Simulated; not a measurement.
# N8C2, PBE: a self-consistent calculation at fixed positions

Program: an electronic-structure code (development build), plane waves with its own PAW datasets. The cell is a known structure type with other elements put in, at an estimated volume. It was generated, and needn't be a real material.

## Input

Lengths are in Å, energies in eV and positions fractional. Keys for the starting density, mixing and convergence are left out.

```yaml
crystal:
  lattice:
    - [0.0, 4.089484, 0.0]
    - [3.992453, -2.044742, 0.0]
    - [0.071197, 2.044742, -6.920779]
  atoms:
    - { symbol: "N", position: [0.252, 0.816, 0.606] }
    - { symbol: "N", position: [0.042, 0.684, 0.894] }
    - { symbol: "N", position: [0.748, 0.184, 0.394] }
    - { symbol: "N", position: [0.958, 0.316, 0.106] }
    - { symbol: C, position: [0.323, 0.75, 0.75] }
    - { symbol: C, position: [0.677, 0.25, 0.25] }
    - { symbol: "N", position: [0.394, 0.502, 0.714] }
    - { symbol: "N", position: [0.606, 0.998, 0.786] }
    - { symbol: "N", position: [0.606, 0.498, 0.286] }
    - { symbol: "N", position: [0.394, 0.002, 0.214] }
kpoints:
  mp_grid: { grid: [5, 5, 3], shift: [0.5, 0.5, 0.0] }
magnetization:
  spin_polarized: false
scf:
  occupations: { method: cold, width: 0.0369 }
  lower_state_search: "off"
hamiltonian:
  pseudopotentials: { kind: paw }
  xc: pbe
basis:
  ecutwfc: 420
```

## Result

- Free energy: -3541.0487 eV per cell, -354.1049 eV per atom (its zero depends on the PAW datasets)
- Energy extrapolated to zero smearing: -3541.0485 eV per cell
- Valence electrons: 48
- k-points at the start of the run: 38
- Spin: not polarised

Electrons near each atom are the smooth valence density's integral over a sphere (radii in Å: N 1.02, C 1.06). The spheres may overlap, only waves up to 11 Å⁻¹ are summed, and the values aren't ionic charges.

| Atom | Electrons |
|---|---|
| N 1 | 4.91 |
| N 2 | 4.91 |
| N 3 | 4.91 |
| N 4 | 4.91 |
| C 5 | 7.14 |
| C 6 | 7.14 |
| N 7 | 4.91 |
| N 8 | 4.91 |
| N 9 | 4.91 |
| N 10 | 4.91 |

Long-wave Fourier components of the smooth valence density, as its integral over the cell times exp(-iG·r), in electrons:

| h k l | d, Å | Re | Im |
|---|---|---|---|
| 1 -1 0 | 3.524 | -15.6 | 0.00 |
| 1 0 1 | 3.524 | 15.7 | 0.00 |
| 1 0 0 | 3.516 | -6.62 | 0.00 |
| 1 -1 1 | 3.516 | -6.61 | 0.00 |
| 0 1 1 | 3.474 | -14.4 | 0.00 |
| 0 0 2 | 3.460 | -14.4 | 0.00 |
| 0 1 -1 | 3.443 | 11.8 | 0.00 |
| 1 -1 -1 | 2.864 | 4.22 | 0.00 |
| 1 0 2 | 2.864 | 4.22 | 0.00 |
| 1 0 -1 | 2.851 | -3.75 | 0.00 |
| 1 -1 2 | 2.851 | 3.75 | 0.00 |
| 1 0 3 | 2.208 | 0.54 | 0.00 |
| 1 -1 -2 | 2.208 | -0.55 | 0.00 |
| 1 1 1 | 2.205 | -11.4 | 0.00 |

This state isn't known to be the ground state.
